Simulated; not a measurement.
# Ge2Mn2, PBEsol with spin-orbit coupling: a self-consistent calculation at fixed positions

Program: an electronic-structure code (development build), plane waves with its own PAW datasets. The cell is a crystal's, with a point defect. It was generated, and needn't be a real material.

## Input

Lengths are in Å, energies in eV and positions fractional. Keys for the starting density, mixing and convergence are left out.

```yaml
crystal:
  lattice:
    - [0.009674, 4.134219, -0.000487]
    - [4.12536, 0.009674, 0.008721]
    - [2.055718, 2.072605, -5.598777]
  atoms:
    - { symbol: Ge, position: [0.365871, 0.390763, 0.244793] }
    - { symbol: Ge, position: [0.62329, 0.605649, 0.772671] }
    - { symbol: Mn, position: [0.745829, 0.220211, 0.503588], spin: 4.5, spin_axis: [0.32558, 0.32825, -0.88671] }
    - { symbol: Mn, position: [0.25527, 0.74345, 0.496894], spin: -4.5, spin_axis: [0.32558, 0.32825, -0.88671] }
kpoints:
  mp_grid: { grid: [5, 5, 3], shift: [0.0, 0.0, 0.0] }
magnetization:
  noncollinear: true
  spin_orbit: true
scf:
  occupations: { method: fermi_dirac, width: 0.0368 }
hamiltonian:
  pseudopotentials: { kind: paw_fr }
  xc: pbesol
basis:
  ecutwfc: 420
```

## Result

- Free energy: -16242.4614 eV per cell, -4060.6154 eV per atom (its zero depends on the PAW datasets)
- Energy extrapolated to zero smearing: -16242.4499 eV per cell
- Valence electrons: 58
- k-points at the start of the run: 75
- Spin: spinor wavefunctions
- Total spin moment of the cell: about (-0.6, 2.3, -4.5) μB

Electrons near each atom are the smooth valence density's integral over a sphere (radii in Å: Ge 1.40, Mn 1.40). The spheres may overlap, only waves up to 11 Å⁻¹ are summed, and the values aren't ionic charges. The spin moments are the program's own, under a smooth weight round each atom that overlaps its neighbours', so an atom can show some of a neighbour's spin and they needn't add up to the total.

| Atom | Electrons | Spin moment (x, y, z), μB |
|---|---|---|
| Ge 1 | 13.01 | 0.01, -0.05, 0.10 |
| Ge 2 | 12.93 | 0.02, -0.06, 0.12 |
| Mn 3 | 14.29 | -1.72, 0.84, -2.25 |
| Mn 4 | 14.30 | 1.10, 1.48, -2.28 |

Long-wave Fourier components of the smooth valence density, as its integral over the cell times exp(-iG·r), in electrons:

| h k l | d, Å | Re | Im |
|---|---|---|---|
| 0 0 1 | 5.603 | -24.4 | -0.08 |
| 1 0 1 | 3.879 | -16.9 | 0.36 |
| 1 0 0 | 3.878 | -15.8 | -0.52 |
| 0 1 0 | 3.877 | -15.3 | 0.01 |
| 0 1 1 | 3.866 | -16.2 | 0.53 |
| 1 1 1 | 2.927 | -1.09 | -2.40 |
| 1 -1 0 | 2.913 | -1.28 | 2.82 |
| 0 0 2 | 2.801 | 1.69 | 1.94 |
| 0 1 -1 | 2.775 | 8.46 | 0.42 |
| 1 0 2 | 2.772 | 10.5 | -0.77 |
| 1 0 -1 | 2.771 | 13.2 | 1.08 |
| 0 1 2 | 2.763 | 12.8 | -1.16 |
| 1 1 0 | 2.597 | 20.1 | 2.14 |
| 1 1 2 | 2.591 | 20.1 | 1.92 |

This state isn't known to be the ground state.
